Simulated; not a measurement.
# Hg2Pb2Ba2, PBEsol: a self-consistent calculation at fixed positions

Program: an electronic-structure code (development build), plane waves with its own PAW datasets. The cell is a known structure type with other elements put in, at an estimated volume. It was generated, and needn't be a real material.

## Input

Lengths are in Å, energies in eV and positions fractional. Keys for the starting density, mixing and convergence are left out.

```yaml
crystal:
  lattice:
    - [4.964913, 0.0, 0.0]
    - [-2.482457, 4.299743, 0.0]
    - [0.0, 0.0, 10.053923]
  atoms:
    - { symbol: Hg, position: [0.3333, 0.6667, 0.75] }
    - { symbol: Hg, position: [0.6666, 0.3333, 0.25] }
    - { symbol: Pb, position: [0.3333, 0.6667, 0.25] }
    - { symbol: Pb, position: [0.6666, 0.3333, 0.75] }
    - { symbol: Ba, position: [0.0, 0.0, 0.0] }
    - { symbol: Ba, position: [0.0, 0.0, 0.5] }
kpoints:
  mp_grid: { grid: [4, 4, 2], shift: [0.0, 0.0, 0.5] }
magnetization:
  spin_polarized: false
scf:
  occupations: { method: fermi_dirac, width: 0.053 }
  lower_state_search: "off"
hamiltonian:
  pseudopotentials: { kind: paw }
  xc: pbesol
basis:
  ecutwfc: 420
```

## Result

- Free energy: -62574.1064 eV per cell, -10429.0177 eV per atom (its zero depends on the PAW datasets)
- Energy extrapolated to zero smearing: -62574.0954 eV per cell
- Valence electrons: 88
- k-points at the start of the run: 7
- Spin: not polarised

Electrons near each atom are the smooth valence density's integral over a sphere (radii in Å: Hg 1.40, Pb 1.40, Ba 1.40). The spheres may overlap, only waves up to 11 Å⁻¹ are summed, and the values aren't ionic charges.

| Atom | Electrons |
|---|---|
| Hg 1 | 18.63 |
| Hg 2 | 18.63 |
| Pb 3 | 12.14 |
| Pb 4 | 12.14 |
| Ba 5 | 7.32 |
| Ba 6 | 7.32 |

Long-wave Fourier components of the smooth valence density, as the integral over the cell of the density times exp(-iG·r), in electrons:

| h k l | d, Å | Re | Im |
|---|---|---|---|
| 0 0 2 | 5.027 | -42.5 | 0.00 |
| 0 1 0 | 4.300 | -14.7 | 0.00 |
| 1 0 0 | 4.300 | -14.8 | -0.01 |
| 1 -1 0 | 4.300 | -14.8 | -0.01 |
| 0 1 1 | 3.953 | -9.49 | 0.00 |
| 0 1 -1 | 3.953 | 9.49 | 0.00 |
| 1 0 1 | 3.953 | 9.49 | 0.00 |
| 1 0 -1 | 3.953 | -9.49 | 0.00 |
| 1 -1 1 | 3.953 | -9.49 | 0.00 |
| 1 -1 -1 | 3.953 | 9.49 | 0.00 |
| 0 1 2 | 3.268 | 29.3 | 0.00 |
| 0 1 -2 | 3.268 | 29.3 | 0.00 |
| 1 0 2 | 3.268 | 29.3 | 0.01 |
| 1 0 -2 | 3.268 | 29.3 | 0.01 |

This state isn't known to be the ground state.
